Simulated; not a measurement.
# Si2Cu2Sb2, a composed functional: a self-consistent calculation at fixed positions

Program: an electronic-structure code (development build), plane waves with its own PAW datasets. The cell is a known structure type with other elements put in, then strained and with its atoms displaced. It was generated, and needn't be a real material.

## Input

Lengths are in Å, energies in eV and positions fractional. Keys for the starting density, mixing and convergence are left out.

```yaml
crystal:
  lattice:
    - [4.373452, 0.007929, -0.001934]
    - [-2.179859, 3.616668, -0.007862]
    - [-0.003418, -0.018022, 7.588166]
  atoms:
    - { symbol: Si, position: [0.315606, 0.641728, 0.772411] }
    - { symbol: Si, position: [0.786427, 0.396444, 0.25231] }
    - { symbol: Cu, position: [0.338959, 0.703926, 0.224328] }
    - { symbol: Cu, position: [0.644302, 0.400226, 0.797238] }
    - { symbol: Sb, position: [0.987909, 0.974319, 0.978647] }
    - { symbol: Sb, position: [0.961211, 0.021498, 0.503075] }
kpoints:
  mp_grid: { grid: [5, 5, 3], shift: [0.5, 0.5, 0.0] }
magnetization:
  spin_polarized: false
scf:
  occupations: { method: fermi_dirac }
  lower_state_search: "off"
hamiltonian:
  pseudopotentials: { kind: paw }
  xc: { exchange: r2scan, correlation: pbe }
basis:
  ecutwfc: 500
```

## Result

- Free energy: -27532.8809 eV per cell, -4588.8135 eV per atom (its zero depends on the PAW datasets)
- Energy extrapolated to zero smearing: -27532.8358 eV per cell
- Valence electrons: 76
- k-points at the start of the run: 38
- Spin: not polarised

Electrons near each atom are the smooth valence density's integral over a sphere (radii in Å: Si 1.40, Cu 1.40, Sb 1.40). The spheres may overlap, only waves up to 11 Å⁻¹ are summed, and the values aren't ionic charges.

| Atom | Electrons |
|---|---|
| Si 1 | 3.32 |
| Si 2 | 3.37 |
| Cu 3 | 18.63 |
| Cu 4 | 18.76 |
| Sb 5 | 13.05 |
| Sb 6 | 12.91 |

Long-wave Fourier components of the smooth valence density, as its integral over the cell times exp(-iG·r), in electrons:

| h k l | d, Å | Re | Im |
|---|---|---|---|
| 0 0 1 | 7.588 | 8.47 | 1.46 |
| 0 0 2 | 3.794 | -11.3 | 6.76 |
| 1 0 0 | 3.750 | 1.92 | 2.38 |
| 1 -1 0 | 3.737 | 7.89 | -0.60 |
| 0 1 0 | 3.621 | 0.50 | 6.36 |
| 1 0 -1 | 3.366 | 17.9 | 0.13 |
| 1 0 1 | 3.357 | -25.8 | -0.83 |
| 1 -1 1 | 3.355 | 22.8 | 5.68 |
| 1 -1 -1 | 3.350 | -24.7 | -19.3 |
| 0 1 -1 | 3.274 | -25.3 | 8.45 |
| 0 1 1 | 3.262 | 16.2 | -3.16 |
| 1 0 -2 | 2.671 | 39.1 | 5.31 |
| 1 -1 2 | 2.665 | 35.1 | 8.65 |
| 1 0 2 | 2.663 | 19.6 | 3.84 |

This state isn't known to be the ground state.
